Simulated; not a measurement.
# Ni4Sm2, RPBE: a self-consistent calculation at fixed positions

Program: an electronic-structure code (development build), plane waves with its own PAW datasets. The cell is a known structure type with other elements put in, at an estimated volume. It was generated, and needn't be a real material.

## Input

Lengths are in Å, energies in eV and positions fractional. Keys for the starting density, mixing and convergence are left out.

```yaml
crystal:
  lattice:
    - [0.0, 3.612237, 3.612237]
    - [3.612237, 0.0, 3.612237]
    - [3.612237, 3.612237, 0.0]
  atoms:
    - { symbol: Ni, position: [0.625, 0.625, 0.625] }
    - { symbol: Ni, position: [0.125, 0.625, 0.625] }
    - { symbol: Ni, position: [0.625, 0.625, 0.125] }
    - { symbol: Ni, position: [0.625, 0.125, 0.625] }
    - { symbol: Sm, position: [0.0, 0.0, 0.0] }
    - { symbol: Sm, position: [0.25, 0.25, 0.25] }
kpoints:
  mp_grid: { grid: [4, 4, 4], shift: [0.0, 0.0, 0.0] }
magnetization:
  spin_polarized: false
scf:
  occupations: { method: fermi_dirac }
  lower_state_search: "off"
hamiltonian:
  pseudopotentials: { kind: paw }
  xc: rpbe
basis:
  ecutwfc: 420
```

## Result

- Free energy: -39882.4915 eV per cell, -6647.0819 eV per atom (its zero depends on the PAW datasets)
- Energy extrapolated to zero smearing: -39881.7538 eV per cell
- Valence electrons: 104
- k-points at the start of the run: 8
- Spin: not polarised

Electrons near each atom are the smooth valence density's integral over a sphere (radii in Å: Ni 1.38, Sm 1.40). The spheres may overlap, only waves up to 11 Å⁻¹ are summed, and the values aren't ionic charges.

| Atom | Electrons |
|---|---|
| Ni 1 | 17.69 |
| Ni 2 | 17.69 |
| Ni 3 | 17.69 |
| Ni 4 | 17.69 |
| Sm 5 | 13.88 |
| Sm 6 | 13.88 |

Long-wave Fourier components of the smooth valence density, as its integral over the cell times exp(-iG·r), in electrons:

| h k l | d, Å | Re | Im |
|---|---|---|---|
| 0 0 1 | 4.171 | -10.6 | 10.6 |
| 0 1 0 | 4.171 | -10.6 | 10.6 |
| 1 0 0 | 4.171 | -10.6 | 10.6 |
| 1 1 1 | 4.171 | -10.6 | -10.6 |
| 0 1 -1 | 2.554 | 14.4 | 0.00 |
| 1 0 -1 | 2.554 | 14.4 | 0.00 |
| 1 1 2 | 2.554 | 14.4 | 0.00 |
| 1 -1 0 | 2.554 | 14.4 | 0.00 |
| 1 2 1 | 2.554 | 14.4 | 0.00 |
| 2 1 1 | 2.554 | 14.4 | 0.00 |
| 0 1 2 | 2.178 | 21.7 | 21.7 |
| 0 2 1 | 2.178 | 21.7 | 21.7 |
| 1 0 2 | 2.178 | 21.7 | 21.7 |
| 1 1 -1 | 2.178 | 21.7 | -21.7 |

This state isn't known to be the ground state.
